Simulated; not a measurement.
# Ru3Zr3Si3, a composed functional: a self-consistent calculation at fixed positions

Program: an electronic-structure code (development build), plane waves with its own PAW datasets. The cell matches entry 1527597 of the Crystallography Open Database, at 0.975 times its volume per atom.

## Input

Lengths are in Å, energies in eV and positions fractional. Keys for the starting density, mixing and convergence are left out.

```yaml
crystal:
  lattice:
    - [3.314162, 5.740296, 0.0]
    - [-3.314162, 5.740296, 0.0]
    - [0.0, 0.0, 3.641225]
  atoms:
    - { symbol: Ru, position: [0.248, 0.752, 0.0] }
    - { symbol: Ru, position: [0.752, 0.0, 0.0] }
    - { symbol: Ru, position: [0.0, 0.248, 0.0] }
    - { symbol: Zr, position: [0.58, 0.42, 0.5] }
    - { symbol: Zr, position: [0.42, 0.0, 0.5] }
    - { symbol: Zr, position: [0.0, 0.58, 0.5] }
    - { symbol: Si, position: [0.0, 0.0, 0.5] }
    - { symbol: Si, position: [0.3333, 0.3334, 0.0] }
    - { symbol: Si, position: [0.6667, 0.6666, 0.0] }
kpoints:
  mp_grid: { grid: [2, 2, 4], shift: [0, 0, 0] }
magnetization:
  spin_polarized: false
scf:
  occupations: { method: fermi_dirac }
hamiltonian:
  pseudopotentials: { kind: paw }
  xc: { preset: r2scan0, exx: 0.169 }
basis:
  ecutwfc: 500
```

## Result

The hybrid ran on the mesh above. Its free energy and density were then corrected to a 3×3×5 mesh, by adding the change that an r2SCAN run showed between the two meshes.

- Free energy: -32178.9344 eV per cell, -3575.4372 eV per atom (its zero depends on the PAW datasets)
- Valence electrons: 96
- k-points at the start of the run: 9
- Spin: not polarised

Electrons near each atom are the smooth valence density's integral over a sphere (radii in Å: Ru 1.40, Zr 1.40, Si 1.40). The spheres may overlap, only waves up to 11 Å⁻¹ are summed, and the values aren't ionic charges.

| Atom | Electrons |
|---|---|
| Ru 1 | 15.46 |
| Ru 2 | 15.46 |
| Ru 3 | 15.46 |
| Zr 4 | 10.13 |
| Zr 5 | 10.12 |
| Zr 6 | 10.13 |
| Si 7 | 4.09 |
| Si 8 | 3.94 |
| Si 9 | 3.94 |

Long-wave Fourier components of the smooth valence density, as its integral over the cell times exp(-iG·r), in electrons:

| h k l | d, Å | Re | Im |
|---|---|---|---|
| 0 1 0 | 5.740 | 6.90 | 0.00 |
| 1 0 0 | 5.740 | 6.91 | 0.00 |
| 1 1 0 | 5.740 | 6.91 | 0.00 |
| 0 0 1 | 3.641 | 14.0 | 0.00 |
| 1 2 0 | 3.314 | -14.0 | 9.01 |
| 1 -1 0 | 3.314 | -14.0 | 9.01 |
| 2 1 0 | 3.314 | -14.0 | -9.01 |
| 0 1 1 | 3.075 | 12.4 | 0.00 |
| 0 1 -1 | 3.075 | 12.4 | 0.00 |
| 1 0 1 | 3.075 | 12.4 | 0.00 |
| 1 0 -1 | 3.075 | 12.4 | 0.00 |
| 1 1 1 | 3.075 | 12.4 | 0.00 |
| 1 1 -1 | 3.075 | 12.4 | 0.00 |
| 0 2 0 | 2.870 | 2.14 | 0.00 |

This state isn't known to be the ground state.
